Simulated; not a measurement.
# Pd4Sb4Te4, a composed functional: a self-consistent calculation at fixed positions

Program: an electronic-structure code (development build), plane waves with its own PAW datasets. The cell is disordered. It was generated, and needn't be a real material.

## Input

Lengths are in Å, energies in eV and positions fractional. Keys for the starting density, mixing and convergence are left out.

```yaml
crystal:
  lattice:
    - [7.516588, 0.199905, -0.035865]
    - [-0.312921, 6.879307, -1.250666]
    - [-1.009151, -0.476345, 6.233416]
  atoms:
    - { symbol: Pd, position: [0.345011, 0.081392, 0.797224] }
    - { symbol: Pd, position: [0.042168, 0.295385, 0.598294] }
    - { symbol: Pd, position: [0.702067, 0.08439, 0.64066] }
    - { symbol: Pd, position: [0.078541, 0.129387, 0.110143] }
    - { symbol: Sb, position: [0.402307, 0.323495, 0.449634] }
    - { symbol: Sb, position: [0.844862, 0.844526, 0.244758] }
    - { symbol: Sb, position: [0.140413, 0.698286, 0.543323] }
    - { symbol: Sb, position: [0.687765, 0.210148, 0.129945] }
    - { symbol: Te, position: [0.444085, 0.901125, 0.217303] }
    - { symbol: Te, position: [0.74886, 0.570652, 0.512635] }
    - { symbol: Te, position: [0.204584, 0.529137, 0.076806] }
    - { symbol: Te, position: [0.574867, 0.559133, 0.904129] }
kpoints:
  mp_grid: { grid: [3, 3, 3], shift: [0.5, 0.5, 0.0] }
magnetization:
  spin_polarized: false
scf:
  occupations: { method: gaussian, width: 0.0573 }
  lower_state_search: "off"
hamiltonian:
  pseudopotentials: { kind: paw }
  xc: { exchange: rpw86, correlation: none }
basis:
  ecutwfc: 420
```

## Result

- Free energy: -81458.7829 eV per cell, -6788.2319 eV per atom (its zero depends on the PAW datasets)
- Energy extrapolated to zero smearing: -81458.7746 eV per cell
- Valence electrons: 196
- k-points at the start of the run: 14
- Spin: not polarised

Electrons near each atom are the smooth valence density's integral over a sphere (radii in Å: Pd 1.40, Sb 1.40, Te 1.40). The spheres may overlap, only waves up to 11 Å⁻¹ are summed, and the values aren't ionic charges.

| Atom | Electrons |
|---|---|
| Pd 1 | 17.05 |
| Pd 2 | 17.04 |
| Pd 3 | 17.06 |
| Pd 4 | 17.04 |
| Sb 5 | 13.05 |
| Sb 6 | 13.06 |
| Sb 7 | 12.98 |
| Sb 8 | 13.03 |
| Te 9 | 14.09 |
| Te 10 | 14.11 |
| Te 11 | 14.05 |
| Te 12 | 14.10 |

Long-wave Fourier components of the smooth valence density, as its integral over the cell times exp(-iG·r), in electrons:

| h k l | d, Å | Re | Im |
|---|---|---|---|
| 1 0 0 | 7.401 | -5.89 | -2.57 |
| 0 1 0 | 6.777 | 7.45 | -23.2 |
| 0 0 1 | 6.048 | -8.94 | -6.66 |
| 0 1 -1 | 5.202 | -4.16 | 6.29 |
| 1 -1 0 | 5.157 | 1.30 | 5.56 |
| 1 0 -1 | 5.147 | -13.4 | -5.24 |
| 1 1 0 | 4.854 | -9.85 | 1.51 |
| 1 1 -1 | 4.482 | 2.83 | -8.83 |
| 1 0 1 | 4.326 | -7.80 | -17.2 |
| 1 -1 1 | 4.061 | 16.3 | 2.35 |
| 0 1 1 | 4.040 | 23.5 | -5.78 |
| 1 -1 -1 | 3.800 | -0.28 | 14.4 |
| 2 0 0 | 3.701 | -11.9 | -19.1 |
| 2 0 -1 | 3.437 | -4.49 | -4.45 |

This state isn't known to be the ground state.
